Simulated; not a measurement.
# O10V4Na2, PBE +U: a self-consistent calculation at fixed positions

Program: an electronic-structure code (development build), plane waves with its own PAW datasets. The cell matches entry 1521681 of the Crystallography Open Database, at 1.001 times its volume per atom.

## Input

Lengths are in Å, energies in eV and positions fractional. Keys for the starting density, mixing and convergence are left out.

```yaml
crystal:
  lattice:
    - [11.29174173, 0.0, 0.0]
    - [0.0, 3.6225212, 0.0]
    - [0.0, 0.0, 4.59993165]
  atoms:
    - { symbol: O, position: [0.0, 0.0, 0.983] }
    - { symbol: O, position: [0.5, 0.5, 0.017] }
    - { symbol: O, position: [0.137, 0.0, 0.443] }
    - { symbol: O, position: [0.863, 0.0, 0.443] }
    - { symbol: O, position: [0.637, 0.5, 0.557] }
    - { symbol: O, position: [0.363, 0.5, 0.557] }
    - { symbol: V, position: [0.152, 0.0, 0.113] }
    - { symbol: V, position: [0.848, 0.0, 0.113] }
    - { symbol: V, position: [0.652, 0.5, 0.887] }
    - { symbol: V, position: [0.348, 0.5, 0.887] }
    - { symbol: O, position: [0.68, 0.0, 0.007] }
    - { symbol: O, position: [0.32, 0.0, 0.007] }
    - { symbol: O, position: [0.18, 0.5, 0.993] }
    - { symbol: O, position: [0.82, 0.5, 0.993] }
    - { symbol: Na, position: [0.5, 0.0, 0.344] }
    - { symbol: Na, position: [0.0, 0.5, 0.656] }
kpoints:
  mp_grid: { grid: [2, 5, 4], shift: [0.5, 0.0, 0.5] }
magnetization:
  spin_polarized: true
scf:
  occupations: { method: fermi_dirac, width: 0.0378 }
hamiltonian:
  pseudopotentials: { kind: paw }
  xc: pbe
  hubbard:
    projectors: all-electron-ortho-atomic
    sites: [{ species: V, l: d, u_eff: 6.4 }]
basis:
  ecutwfc: 420
```

## Result

- Free energy: -20282.8500 eV per cell, -1267.6781 eV per atom (its zero depends on the PAW datasets)
- Energy extrapolated to zero smearing: -20282.8500 eV per cell
- Valence electrons: 130
- k-points at the start of the run: 20 (the crystal's symmetry wasn't imposed)
- Spin: collinear
- Total spin moment of the cell: about 2.0 μB

Electrons near each atom are the smooth valence density's integral over a sphere (radii in Å: O 0.95, V 1.40, Na 1.40). The spheres may overlap, only waves up to 11 Å⁻¹ are summed, and the values aren't ionic charges. The spin moments are the program's own, from other spheres that don't overlap.

| Atom | Electrons | Spin moment, μB |
|---|---|---|
| O 1 | 5.81 | -0.06 |
| O 2 | 5.81 | -0.06 |
| O 3 | 5.85 | -0.02 |
| O 4 | 5.89 | -0.07 |
| O 5 | 5.85 | -0.02 |
| O 6 | 5.89 | -0.07 |
| V 7 | 14.46 | 0.10 |
| V 8 | 14.56 | 0.63 |
| V 9 | 14.46 | 0.10 |
| V 10 | 14.56 | 0.63 |
| O 11 | 5.81 | -0.02 |
| O 12 | 5.82 | -0.02 |
| O 13 | 5.81 | -0.02 |
| O 14 | 5.82 | -0.02 |
| Na 15 | 8.34 | 0.00 |
| Na 16 | 8.34 | 0.00 |

Long-wave Fourier components of the smooth valence density, as its integral over the cell times exp(-iG·r), in electrons:

| h k l | d, Å | Re | Im |
|---|---|---|---|
| 2 0 0 | 5.646 | -5.04 | 0.30 |
| 0 0 1 | 4.600 | 34.7 | 0.00 |
| 1 0 1 | 4.260 | 0.14 | -5.69 |
| 1 0 -1 | 4.260 | -0.14 | 5.69 |
| 2 0 1 | 3.566 | -16.9 | 0.01 |
| 2 0 -1 | 3.566 | -16.9 | 0.01 |
| 1 1 0 | 3.449 | 20.6 | 0.13 |
| 1 -1 0 | 3.449 | 20.6 | 0.13 |
| 3 0 1 | 2.913 | 0.03 | 36.6 |
| 3 0 -1 | 2.913 | -0.03 | -36.6 |
| 0 1 1 | 2.846 | 0.00 | -37.5 |
| 0 1 -1 | 2.846 | 0.00 | 37.5 |
| 4 0 0 | 2.823 | -22.1 | -0.21 |
| 1 1 1 | 2.760 | 11.4 | 0.02 |

This state isn't known to be the ground state.
